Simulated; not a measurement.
# Zn2Cr4N8, a composed functional: a self-consistent calculation at fixed positions

Program: an electronic-structure code (development build), plane waves with its own PAW datasets. The cell is a known structure type with other elements put in, then strained and with its atoms displaced. It was generated, and needn't be a real material.

## Input

Lengths are in Å, energies in eV and positions fractional. Keys for the starting density, mixing and convergence are left out.

```yaml
crystal:
  lattice:
    - [0.056076, 4.258169, 4.238649]
    - [4.23685, 0.123959, 4.170766]
    - [4.356484, 4.309919, 0.004326]
  atoms:
    - { symbol: Zn, position: [0.372554, 0.38602, 0.366172] }
    - { symbol: Zn, position: [0.665302, 0.622272, 0.633234] }
    - { symbol: Cr, position: [0.006516, 0.987794, 0.995283] }
    - { symbol: Cr, position: [0.533154, 0.998369, 0.981742] }
    - { symbol: Cr, position: [0.994954, 0.980949, 0.513671] }
    - { symbol: Cr, position: [0.999209, 0.500477, 0.993257] }
    - { symbol: "N", position: [0.225809, 0.220445, 0.256812] }
    - { symbol: "N", position: [0.1995, 0.757523, 0.759275] }
    - { symbol: "N", position: [0.239374, 0.218033, 0.825966] }
    - { symbol: "N", position: [0.757778, 0.209365, 0.762988] }
    - { symbol: "N", position: [0.805926, 0.222473, 0.238897] }
    - { symbol: "N", position: [0.769854, 0.802494, 0.765177] }
    - { symbol: "N", position: [0.253949, 0.809287, 0.216555] }
    - { symbol: "N", position: [0.765377, 0.792502, 0.169537] }
kpoints:
  mp_grid: { grid: [4, 4, 4], shift: [0.5, 0.0, 0.5] }
magnetization:
  spin_polarized: false
scf:
  occupations: { method: fermi_dirac }
  lower_state_search: "off"
hamiltonian:
  pseudopotentials: { kind: paw }
  xc:
    exchange: { pbe: { weight: 1.0, kappa: 1.294, mu: 0.1253 } }
    correlation: { pbe: { weight: 1.0, beta: 0.0459 } }
basis:
  ecutwfc: 420
```

## Result

- Free energy: -23001.5848 eV per cell, -1642.9703 eV per atom (its zero depends on the PAW datasets)
- Energy extrapolated to zero smearing: -23001.3662 eV per cell
- Valence electrons: 120
- k-points at the start of the run: 32
- Spin: not polarised

Electrons near each atom are the smooth valence density's integral over a sphere (radii in Å: Zn 1.40, Cr 1.40, N 1.02). The spheres may overlap, only waves up to 11 Å⁻¹ are summed, and the values aren't ionic charges.

| Atom | Electrons |
|---|---|
| Zn 1 | 11.38 |
| Zn 2 | 11.28 |
| Cr 3 | 14.33 |
| Cr 4 | 15.26 |
| Cr 5 | 14.84 |
| Cr 6 | 14.42 |
| N 7 | 4.73 |
| N 8 | 4.84 |
| N 9 | 4.84 |
| N 10 | 4.89 |
| N 11 | 4.80 |
| N 12 | 5.17 |
| N 13 | 4.81 |
| N 14 | 4.97 |

Long-wave Fourier components of the smooth valence density, as its integral over the cell times exp(-iG·r), in electrons:

| h k l | d, Å | Re | Im |
|---|---|---|---|
| 1 1 1 | 4.955 | -15.0 | -1.38 |
| 0 0 1 | 4.947 | 15.9 | 3.22 |
| 1 0 0 | 4.870 | 16.1 | 3.69 |
| 0 1 0 | 4.766 | 15.9 | 2.41 |
| 0 1 1 | 4.266 | -0.17 | 2.25 |
| 1 0 1 | 4.219 | -4.29 | 2.61 |
| 1 1 0 | 4.202 | -1.17 | 4.93 |
| 1 1 2 | 3.064 | -18.6 | -0.07 |
| 1 0 -1 | 3.017 | 18.6 | -0.96 |
| 2 1 1 | 3.004 | -17.6 | 0.69 |
| 1 2 1 | 2.970 | -18.4 | 1.49 |
| 0 1 -1 | 2.951 | 18.8 | -1.09 |
| 1 -1 0 | 2.939 | 17.2 | -0.39 |
| 0 1 2 | 2.603 | 28.8 | 1.96 |

This state isn't known to be the ground state.
